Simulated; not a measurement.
# PdHgCl5Cs2Br, a composed functional: a self-consistent calculation at fixed positions

Program: an electronic-structure code (development build), plane waves with its own PAW datasets. The cell is a crystal's, with a point defect. It was generated, and needn't be a real material.

## Input

Lengths are in Å, energies in eV and positions fractional. Keys for the starting density, mixing and convergence are left out.

```yaml
crystal:
  lattice:
    - [-0.010085, 7.303239, -0.061768]
    - [7.307864, -0.010085, -0.106203]
    - [3.726584, 3.691764, -5.537927]
  atoms:
    - { symbol: Pd, position: [0.994909, 0.030882, 0.994279], spin: 1.0 }
    - { symbol: Hg, position: [0.490468, 0.500157, 0.000597] }
    - { symbol: Cl, position: [0.280097, 0.267362, 0.430444] }
    - { symbol: Cl, position: [0.711662, 0.744521, 0.553245] }
    - { symbol: Cs, position: [0.747511, 0.249993, 0.487923] }
    - { symbol: Cs, position: [0.239638, 0.747588, 0.50464] }
    - { symbol: Cl, position: [0.218768, 0.237876, 0.992111] }
    - { symbol: Cl, position: [0.206225, 0.777439, 0.019367] }
    - { symbol: Br, position: [0.779655, 0.78363, 0.99115] }
    - { symbol: Cl, position: [0.772335, 0.217522, 0.025016] }
kpoints:
  mp_grid: { grid: [3, 3, 4], shift: [0.5, 0.0, 0.0] }
magnetization:
  spin_polarized: true
scf:
  occupations: { method: fermi_dirac }
hamiltonian:
  pseudopotentials: { kind: paw }
  xc: { exchange: b88, correlation: pbe }
basis:
  ecutwfc: 420
```

## Result

- Free energy: -40455.8458 eV per cell, -4045.5846 eV per atom (its zero depends on the PAW datasets)
- Energy extrapolated to zero smearing: -40455.8451 eV per cell
- Valence electrons: 98
- k-points at the start of the run: 19
- Spin: collinear, with every site's spin moment under 0.01 μB

Electrons near each atom are the smooth valence density's integral over a sphere (radii in Å: Pd 1.40, Hg 1.40, Cl 1.28, Cs 1.40, Br 1.40). The spheres may overlap, only waves up to 11 Å⁻¹ are summed, and the values aren't ionic charges.

| Atom | Electrons |
|---|---|
| Pd 1 | 17.61 |
| Hg 2 | 18.55 |
| Cl 3 | 6.23 |
| Cl 4 | 6.19 |
| Cs 5 | 6.70 |
| Cs 6 | 6.69 |
| Cl 7 | 6.32 |
| Cl 8 | 6.23 |
| Br 9 | 6.17 |
| Cl 10 | 6.39 |

Long-wave Fourier components of the smooth valence density, as its integral over the cell times exp(-iG·r), in electrons:

| h k l | d, Å | Re | Im |
|---|---|---|---|
| 0 1 1 | 6.152 | -2.38 | -3.02 |
| 1 0 1 | 6.115 | 1.68 | -0.41 |
| 1 0 0 | 6.021 | 0.96 | -0.70 |
| 0 1 0 | 5.990 | 1.11 | -3.32 |
| 0 0 1 | 5.452 | 32.0 | -1.35 |
| 1 -1 0 | 5.173 | 31.1 | 5.02 |
| 1 1 1 | 5.157 | 31.9 | -2.06 |
| 1 1 2 | 3.808 | 29.4 | -2.68 |
| 1 -1 -1 | 3.768 | 28.6 | 2.04 |
| 1 -1 1 | 3.737 | 27.2 | 5.59 |
| 1 1 0 | 3.688 | 28.2 | 0.26 |
| 0 2 1 | 3.653 | 27.3 | -3.10 |
| 2 0 1 | 3.651 | 28.6 | 4.10 |
| 0 1 2 | 3.292 | 6.94 | -1.90 |

This state isn't known to be the ground state.
